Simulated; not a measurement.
# Re2Ag3Cl12, r2SCAN: a self-consistent calculation at fixed positions

Program: an electronic-structure code (development build), plane waves with its own PAW datasets. The cell is a crystal's, with a point defect. It was generated, and needn't be a real material.

## Input

Lengths are in Å, energies in eV and positions fractional. Keys for the starting density, mixing and convergence are left out.

```yaml
crystal:
  lattice:
    - [9.767713, 5.630761, 0.00012]
    - [-3.256941, 5.632557, 0.001234]
    - [-3.256895, 1.878754, 5.519963]
  atoms:
    - { symbol: Re, position: [0.242098, 0.239801, 0.509979] }
    - { symbol: Re, position: [0.75047, 0.754785, 0.503876] }
    - { symbol: Ag, position: [0.381638, 0.853775, 0.293014] }
    - { symbol: Ag, position: [0.114084, 0.642012, 0.708917] }
    - { symbol: Ag, position: [0.61571, 0.14292, 0.714056] }
    - { symbol: Cl, position: [0.184216, 0.086236, 0.250843] }
    - { symbol: Cl, position: [0.687887, 0.569967, 0.264701] }
    - { symbol: Cl, position: [0.373118, 0.494414, 0.267077] }
    - { symbol: Cl, position: [0.871261, 0.977194, 0.269048] }
    - { symbol: Cl, position: [0.077158, 0.550465, 0.266587] }
    - { symbol: Cl, position: [0.576246, 0.077049, 0.250261] }
    - { symbol: Cl, position: [0.318901, 0.433748, 0.729678] }
    - { symbol: Cl, position: [0.815318, 0.935079, 0.732765] }
    - { symbol: Cl, position: [0.135022, 0.022928, 0.746376] }
    - { symbol: Cl, position: [0.634037, 0.509031, 0.757637] }
    - { symbol: Cl, position: [0.417527, 0.955691, 0.741627] }
    - { symbol: Cl, position: [0.921613, 0.454896, 0.747095] }
kpoints:
  mp_grid: { grid: [2, 3, 3], shift: [0.5, 0.0, 0.0] }
magnetization:
  spin_polarized: false
scf:
  occupations: { method: fermi_dirac }
  lower_state_search: "off"
hamiltonian:
  pseudopotentials: { kind: paw }
  xc: r2scan
basis:
  ecutwfc: 500
```

## Result

- Free energy: -57587.0310 eV per cell, -3387.4724 eV per atom (its zero depends on the PAW datasets)
- Energy extrapolated to zero smearing: -57586.7671 eV per cell
- Valence electrons: 171
- k-points at the start of the run: 9
- Spin: not polarised

Electrons near each atom are the smooth valence density's integral over a sphere (radii in Å: Re 1.40, Ag 1.40, Cl 1.28). The spheres may overlap, only waves up to 11 Å⁻¹ are summed, and the values aren't ionic charges.

| Atom | Electrons |
|---|---|
| Re 1 | 13.77 |
| Re 2 | 13.58 |
| Ag 3 | 17.92 |
| Ag 4 | 17.87 |
| Ag 5 | 17.88 |
| Cl 6 | 6.27 |
| Cl 7 | 6.19 |
| Cl 8 | 6.26 |
| Cl 9 | 6.23 |
| Cl 10 | 6.24 |
| Cl 11 | 6.23 |
| Cl 12 | 6.27 |
| Cl 13 | 6.26 |
| Cl 14 | 6.33 |
| Cl 15 | 6.24 |
| Cl 16 | 6.31 |
| Cl 17 | 6.29 |

Long-wave Fourier components of the smooth valence density, as its integral over the cell times exp(-iG·r), in electrons:

| h k l | d, Å | Re | Im |
|---|---|---|---|
| 1 0 0 | 10.673 | -12.6 | -12.2 |
| 1 0 -1 | 5.711 | 12.2 | -8.18 |
| 0 1 1 | 5.606 | 10.1 | -13.4 |
| 0 1 0 | 5.604 | 10.2 | 11.8 |
| 0 0 1 | 5.519 | -40.6 | 17.0 |
| 1 -1 -1 | 5.338 | -25.1 | 14.2 |
| 2 0 0 | 5.337 | -23.0 | -16.5 |
| 1 1 0 | 5.332 | -23.1 | 15.9 |
| 1 -1 0 | 4.660 | -13.3 | -3.76 |
| 2 0 -1 | 4.660 | -11.9 | 1.94 |
| 1 1 1 | 4.657 | -12.9 | -5.46 |
| 1 0 1 | 4.362 | -7.98 | 14.1 |
| 2 -1 -1 | 4.229 | -11.9 | 11.2 |
| 2 1 0 | 4.223 | -15.9 | 10.4 |

This state isn't known to be the ground state.
